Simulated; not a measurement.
# Ni4Te8, PBEsol with spin-orbit coupling: a self-consistent calculation at fixed positions

Program: an electronic-structure code (development build), plane waves with its own PAW datasets. The cell is a known structure type with other elements put in, then strained and with its atoms displaced. It was generated, and needn't be a real material.

## Input

Lengths are in Å, energies in eV and positions fractional. Keys for the starting density, mixing and convergence are left out.

```yaml
crystal:
  lattice:
    - [6.207539, -0.071914, 0.07801]
    - [-0.07292, 6.145942, 0.272326]
    - [0.104604, 0.360128, 7.842702]
  atoms:
    - { symbol: Ni, position: [0.990754, 0.976115, 0.014897] }
    - { symbol: Ni, position: [0.509638, 0.979797, 0.507887] }
    - { symbol: Ni, position: [0.487845, 0.520912, 0.00127] }
    - { symbol: Ni, position: [0.043235, 0.504101, 0.491724] }
    - { symbol: Te, position: [0.412202, 0.391651, 0.408196] }
    - { symbol: Te, position: [0.108916, 0.622055, 0.890385] }
    - { symbol: Te, position: [0.879747, 0.138018, 0.6019] }
    - { symbol: Te, position: [0.586382, 0.895353, 0.104017] }
    - { symbol: Te, position: [0.638268, 0.619707, 0.568065] }
    - { symbol: Te, position: [0.878415, 0.399992, 0.075622] }
    - { symbol: Te, position: [0.117019, 0.865742, 0.410776] }
    - { symbol: Te, position: [0.368716, 0.127528, 0.917587] }
kpoints:
  mp_grid: { grid: [3, 3, 3], shift: [0.0, 0.5, 0.0] }
magnetization:
  noncollinear: true
  spin_orbit: true
scf:
  occupations: { method: fermi_dirac }
hamiltonian:
  pseudopotentials: { kind: paw_fr }
  xc: pbesol
basis:
  ecutwfc: 420
```

## Result

- Free energy: -78451.3053 eV per cell, -6537.6088 eV per atom (its zero depends on the PAW datasets)
- Energy extrapolated to zero smearing: -78451.2198 eV per cell
- Valence electrons: 200
- k-points at the start of the run: 14
- Spin: spinor wavefunctions, with every site's spin moment under 0.01 μB

Electrons near each atom are the smooth valence density's integral over a sphere (radii in Å: Ni 1.38, Te 1.40). The spheres may overlap, only waves up to 11 Å⁻¹ are summed, and the values aren't ionic charges.

| Atom | Electrons |
|---|---|
| Ni 1 | 17.46 |
| Ni 2 | 17.59 |
| Ni 3 | 17.50 |
| Ni 4 | 17.82 |
| Te 5 | 14.29 |
| Te 6 | 14.36 |
| Te 7 | 14.12 |
| Te 8 | 14.29 |
| Te 9 | 14.31 |
| Te 10 | 14.31 |
| Te 11 | 14.18 |
| Te 12 | 14.28 |

Long-wave Fourier components of the smooth valence density, as its integral over the cell times exp(-iG·r), in electrons:

| h k l | d, Å | Re | Im |
|---|---|---|---|
| 0 0 1 | 7.817 | -1.07 | -1.78 |
| 1 0 0 | 6.205 | -1.46 | -2.46 |
| 0 1 0 | 6.126 | -3.40 | 7.74 |
| 0 1 1 | 5.048 | 5.75 | -1.65 |
| 1 0 1 | 4.926 | 1.41 | 3.18 |
| 1 0 -1 | 4.796 | 1.12 | -5.58 |
| 0 1 -1 | 4.623 | -0.80 | -0.37 |
| 1 -1 0 | 4.415 | -4.15 | 2.14 |
| 1 1 0 | 4.305 | 0.13 | 3.64 |
| 1 -1 -1 | 3.922 | 19.9 | -2.91 |
| 1 1 1 | 3.910 | 16.1 | -4.07 |
| 0 0 2 | 3.909 | 97.7 | -1.11 |
| 1 -1 1 | 3.771 | 17.9 | -7.73 |
| 1 1 -1 | 3.646 | 17.4 | -0.59 |

This state isn't known to be the ground state.
